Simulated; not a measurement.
# Mn4As2, PBEsol: a self-consistent calculation at fixed positions

Program: an electronic-structure code (development build), plane waves with its own PAW datasets. The cell matches entry 9008324 of the Crystallography Open Database, at 1.024 times its volume per atom.

## Input

Lengths are in Å, energies in eV and positions fractional. Keys for the starting density, mixing and convergence are left out.

```yaml
crystal:
  lattice:
    - [3.799429, 0.0, 0.0]
    - [0.0, 3.799429, 0.0]
    - [0.0, 0.0, 6.328686]
  atoms:
    - { symbol: Mn, position: [0.0, 0.0, 0.0] }
    - { symbol: Mn, position: [0.5, 0.5, 0.0] }
    - { symbol: Mn, position: [0.5, 0.0, 0.67] }
    - { symbol: Mn, position: [0.0, 0.5, 0.33] }
    - { symbol: As, position: [0.5, 0.0, 0.265] }
    - { symbol: As, position: [0.0, 0.5, 0.735] }
kpoints:
  mp_grid: { grid: [5, 5, 3], shift: [0.0, 0.0, 0.0] }
magnetization:
  spin_polarized: false
scf:
  occupations: { method: fermi_dirac, width: 0.0551 }
  lower_state_search: "off"
hamiltonian:
  pseudopotentials: { kind: paw }
  xc: pbesol
basis:
  ecutwfc: 420
```

## Result

- Free energy: -25099.0887 eV per cell, -4183.1814 eV per atom (its zero depends on the PAW datasets)
- Energy extrapolated to zero smearing: -25099.0364 eV per cell
- Valence electrons: 90
- k-points at the start of the run: 12
- Spin: not polarised

Electrons near each atom are the smooth valence density's integral over a sphere (radii in Å: Mn 1.40, As 1.40). The spheres may overlap, only waves up to 11 Å⁻¹ are summed, and the values aren't ionic charges.

| Atom | Electrons |
|---|---|
| Mn 1 | 14.68 |
| Mn 2 | 14.68 |
| Mn 3 | 14.28 |
| Mn 4 | 14.28 |
| As 5 | 14.27 |
| As 6 | 14.27 |

Long-wave Fourier components of the smooth valence density, as its integral over the cell times exp(-iG·r), in electrons:

| h k l | d, Å | Re | Im |
|---|---|---|---|
| 0 0 1 | 6.329 | 11.7 | 0.00 |
| 0 1 1 | 3.257 | 0.00 | -1.87 |
| 0 1 -1 | 3.257 | 0.00 | 1.87 |
| 1 0 1 | 3.257 | 0.00 | 1.87 |
| 1 0 -1 | 3.257 | 0.00 | -1.87 |
| 0 0 2 | 3.164 | -10.4 | 0.00 |
| 1 1 0 | 2.687 | -18.5 | 0.00 |
| 1 -1 0 | 2.687 | -18.5 | 0.00 |
| 1 1 1 | 2.473 | 28.4 | 0.00 |
| 1 1 -1 | 2.473 | 28.4 | 0.00 |
| 1 -1 1 | 2.473 | 28.4 | 0.00 |
| 1 -1 -1 | 2.473 | 28.4 | 0.00 |
| 0 1 2 | 2.432 | 0.00 | -11.8 |
| 0 1 -2 | 2.432 | 0.00 | 11.8 |

This state isn't known to be the ground state.
